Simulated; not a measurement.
# NiLu, PBE: a self-consistent calculation at fixed positions

Program: an electronic-structure code (development build), plane waves with its own PAW datasets. The cell is a known structure type with other elements put in, then strained and with its atoms displaced. It was generated, and needn't be a real material.

## Input

Lengths are in Å, energies in eV and positions fractional. Keys for the starting density, mixing and convergence are left out.

```yaml
crystal:
  lattice:
    - [3.104973, -0.025156, 0.011931]
    - [-0.025156, 3.146618, 0.012968]
    - [0.011931, 0.012968, 3.139392]
  atoms:
    - { symbol: Ni, position: [0.427509, 0.434133, 0.549117] }
    - { symbol: Lu, position: [0.967585, 0.003691, 0.073163] }
kpoints:
  mp_grid: { grid: [6, 6, 6], shift: [0.5, 0.5, 0.0] }
magnetization:
  spin_polarized: false
scf:
  occupations: { method: fermi_dirac }
  lower_state_search: "off"
hamiltonian:
  pseudopotentials: { kind: paw }
  xc: pbe
basis:
  ecutwfc: 420
```

## Result

- Free energy: -20572.5028 eV per cell, -10286.2514 eV per atom (its zero depends on the PAW datasets)
- Energy extrapolated to zero smearing: -20572.4807 eV per cell
- Valence electrons: 43
- k-points at the start of the run: 108
- Spin: not polarised

Electrons near each atom are the smooth valence density's integral over a sphere (radii in Å: Ni 1.38, Lu 1.40). The spheres may overlap, only waves up to 11 Å⁻¹ are summed, and the values aren't ionic charges.

| Atom | Electrons |
|---|---|
| Ni 1 | 18.00 |
| Lu 2 | 23.34 |

Long-wave Fourier components of the smooth valence density, as its integral over the cell times exp(-iG·r), in electrons:

| h k l | d, Å | Re | Im |
|---|---|---|---|
| 0 1 0 | 3.146 | 4.92 | -6.06 |
| 0 0 1 | 3.139 | 2.53 | -3.61 |
| 1 0 0 | 3.105 | 4.74 | -2.57 |
| 0 1 1 | 2.232 | 23.6 | -5.24 |
| 1 -1 0 | 2.228 | 24.9 | 3.59 |
| 1 0 1 | 2.216 | 24.6 | -1.83 |
| 0 1 -1 | 2.213 | 21.0 | 13.3 |
| 1 0 -1 | 2.199 | 18.9 | 16.2 |
| 1 1 0 | 2.192 | 20.7 | 11.1 |
| 1 -1 -1 | 1.817 | -0.22 | 3.89 |
| 1 -1 1 | 1.817 | 1.79 | -0.09 |
| 1 1 1 | 1.807 | 2.77 | -8.13 |
| 1 1 -1 | 1.788 | 5.29 | -2.06 |
| 0 2 0 | 1.573 | 14.8 | 5.67 |

This state isn't known to be the ground state.
